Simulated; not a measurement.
# O8Ag6I2, LDA: a self-consistent calculation at fixed positions

Program: an electronic-structure code (development build), plane waves with its own PAW datasets. The cell is a known structure type with other elements put in, then strained and with its atoms displaced. It was generated, and needn't be a real material.

## Input

Lengths are in Å, energies in eV and positions fractional. Keys for the starting density, mixing and convergence are left out.

```yaml
crystal:
  lattice:
    - [6.579261, -0.007564, -0.012527]
    - [-0.007564, 6.567021, 0.004037]
    - [-0.012527, 0.004037, 6.578008]
  atoms:
    - { symbol: O, position: [0.338405, 0.354351, 0.33742] }
    - { symbol: O, position: [0.84529, 0.164136, 0.141847] }
    - { symbol: O, position: [0.66877, 0.66856, 0.351611] }
    - { symbol: O, position: [0.156925, 0.87108, 0.152194] }
    - { symbol: O, position: [0.355249, 0.643366, 0.64038] }
    - { symbol: O, position: [0.872129, 0.828509, 0.846168] }
    - { symbol: O, position: [0.652994, 0.352251, 0.655153] }
    - { symbol: O, position: [0.148978, 0.162863, 0.835477] }
    - { symbol: Ag, position: [0.50342, 0.240321, 0.974358] }
    - { symbol: Ag, position: [0.741697, 0.995876, 0.502976] }
    - { symbol: Ag, position: [0.516093, 0.712604, 0.015077] }
    - { symbol: Ag, position: [0.24743, 0.989608, 0.491557] }
    - { symbol: Ag, position: [0.003792, 0.524507, 0.265512] }
    - { symbol: Ag, position: [0.998913, 0.506205, 0.747728] }
    - { symbol: I, position: [0.015391, 0.998731, 0.005207] }
    - { symbol: I, position: [0.533017, 0.495889, 0.466937] }
kpoints:
  mp_grid: { grid: [3, 3, 3], shift: [0.5, 0.5, 0.0] }
magnetization:
  spin_polarized: false
scf:
  occupations: { method: fermi_dirac }
  lower_state_search: "off"
hamiltonian:
  pseudopotentials: { kind: paw }
  xc: lda
basis:
  ecutwfc: 420
```

## Result

- Free energy: -63874.3390 eV per cell, -3992.1462 eV per atom (its zero depends on the PAW datasets)
- Energy extrapolated to zero smearing: -63874.3169 eV per cell
- Valence electrons: 196
- k-points at the start of the run: 14
- Spin: not polarised

Electrons near each atom are the smooth valence density's integral over a sphere (radii in Å: O 0.95, Ag 1.40, I 1.40). The spheres may overlap, only waves up to 11 Å⁻¹ are summed, and the values aren't ionic charges.

| Atom | Electrons |
|---|---|
| O 1 | 5.67 |
| O 2 | 5.66 |
| O 3 | 5.91 |
| O 4 | 5.99 |
| O 5 | 5.57 |
| O 6 | 5.68 |
| O 7 | 5.74 |
| O 8 | 5.69 |
| Ag 9 | 17.77 |
| Ag 10 | 17.77 |
| Ag 11 | 17.77 |
| Ag 12 | 17.76 |
| Ag 13 | 17.78 |
| Ag 14 | 17.78 |
| I 15 | 17.53 |
| I 16 | 17.25 |

Long-wave Fourier components of the smooth valence density, as its integral over the cell times exp(-iG·r), in electrons:

| h k l | d, Å | Re | Im |
|---|---|---|---|
| 1 0 0 | 6.579 | 0.83 | 3.15 |
| 0 0 1 | 6.578 | -2.08 | -2.65 |
| 0 1 0 | 6.567 | -3.52 | 3.85 |
| 1 0 -1 | 4.661 | 8.15 | -3.49 |
| 1 -1 0 | 4.653 | 11.5 | -8.56 |
| 0 1 1 | 4.650 | 12.7 | -1.71 |
| 0 1 -1 | 4.645 | 1.23 | -3.61 |
| 1 0 1 | 4.643 | 5.82 | -0.17 |
| 1 1 0 | 4.643 | 8.81 | -0.78 |
| 1 -1 -1 | 3.805 | 4.56 | 2.95 |
| 1 1 -1 | 3.796 | 7.20 | 3.13 |
| 1 -1 1 | 3.792 | 7.83 | -3.39 |
| 1 1 1 | 3.790 | 0.62 | -2.05 |
| 2 0 0 | 3.290 | 34.3 | -11.2 |

This state isn't known to be the ground state.
